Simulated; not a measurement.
# Pd2F4, a composed functional: a self-consistent calculation at fixed positions

Program: an electronic-structure code (development build), plane waves with its own PAW datasets. The cell is a known structure type with other elements put in, at an estimated volume. It was generated, and needn't be a real material.

## Input

Lengths are in Å, energies in eV and positions fractional. Keys for the starting density, mixing and convergence are left out.

```yaml
crystal:
  lattice:
    - [3.042551, 0.0, 0.0]
    - [0.0, 2.667223, 0.0]
    - [0.0, 0.0, 8.784267]
  atoms:
    - { symbol: Pd, position: [0.0, 0.5, 0.0] }
    - { symbol: Pd, position: [0.5, 0.0, 0.5] }
    - { symbol: F, position: [0.173, 0.0, 0.132] }
    - { symbol: F, position: [0.327, 0.5, 0.632] }
    - { symbol: F, position: [0.673, 0.5, 0.368] }
    - { symbol: F, position: [0.827, 0.0, 0.868] }
kpoints:
  mp_grid: { grid: [6, 7, 2], shift: [0.5, 0.0, 0.0] }
magnetization:
  spin_polarized: false
scf:
  occupations: { method: fermi_dirac }
  lower_state_search: "off"
hamiltonian:
  pseudopotentials: { kind: paw }
  xc: { exchange: pbe, correlation: none }
basis:
  ecutwfc: 420
```

## Result

- Free energy: -17003.1875 eV per cell, -2833.8646 eV per atom (its zero depends on the PAW datasets)
- Energy extrapolated to zero smearing: -17003.1872 eV per cell
- Valence electrons: 64
- k-points at the start of the run: 24
- Spin: not polarised

Electrons near each atom are the smooth valence density's integral over a sphere (radii in Å: Pd 1.40, F 0.96). The spheres may overlap, only waves up to 11 Å⁻¹ are summed, and the values aren't ionic charges.

| Atom | Electrons |
|---|---|
| Pd 1 | 18.51 |
| Pd 2 | 18.51 |
| F 3 | 6.84 |
| F 4 | 6.84 |
| F 5 | 6.84 |
| F 6 | 6.84 |

Long-wave Fourier components of the smooth valence density, as the integral over the cell of the density times exp(-iG·r), in electrons:

| h k l | d, Å | Re | Im |
|---|---|---|---|
| 0 0 2 | 4.392 | 26.4 | 0.00 |
| 1 0 1 | 2.875 | 28.6 | 0.00 |
| 1 0 -1 | 2.875 | 28.6 | 0.00 |
| 0 1 1 | 2.552 | -7.02 | 0.00 |
| 0 1 -1 | 2.552 | -7.02 | 0.00 |
| 1 0 2 | 2.501 | -16.7 | 0.00 |
| 1 0 -2 | 2.501 | 16.7 | 0.00 |
| 0 0 4 | 2.196 | 0.06 | 0.00 |
| 1 0 3 | 2.110 | 9.77 | 0.00 |
| 1 0 -3 | 2.110 | 9.77 | 0.00 |
| 1 1 0 | 2.006 | -7.52 | 0.00 |
| 1 -1 0 | 2.006 | -7.52 | 0.00 |
| 0 1 3 | 1.972 | -27.4 | 0.00 |
| 0 1 -3 | 1.972 | -27.4 | 0.00 |

This state isn't known to be the ground state.
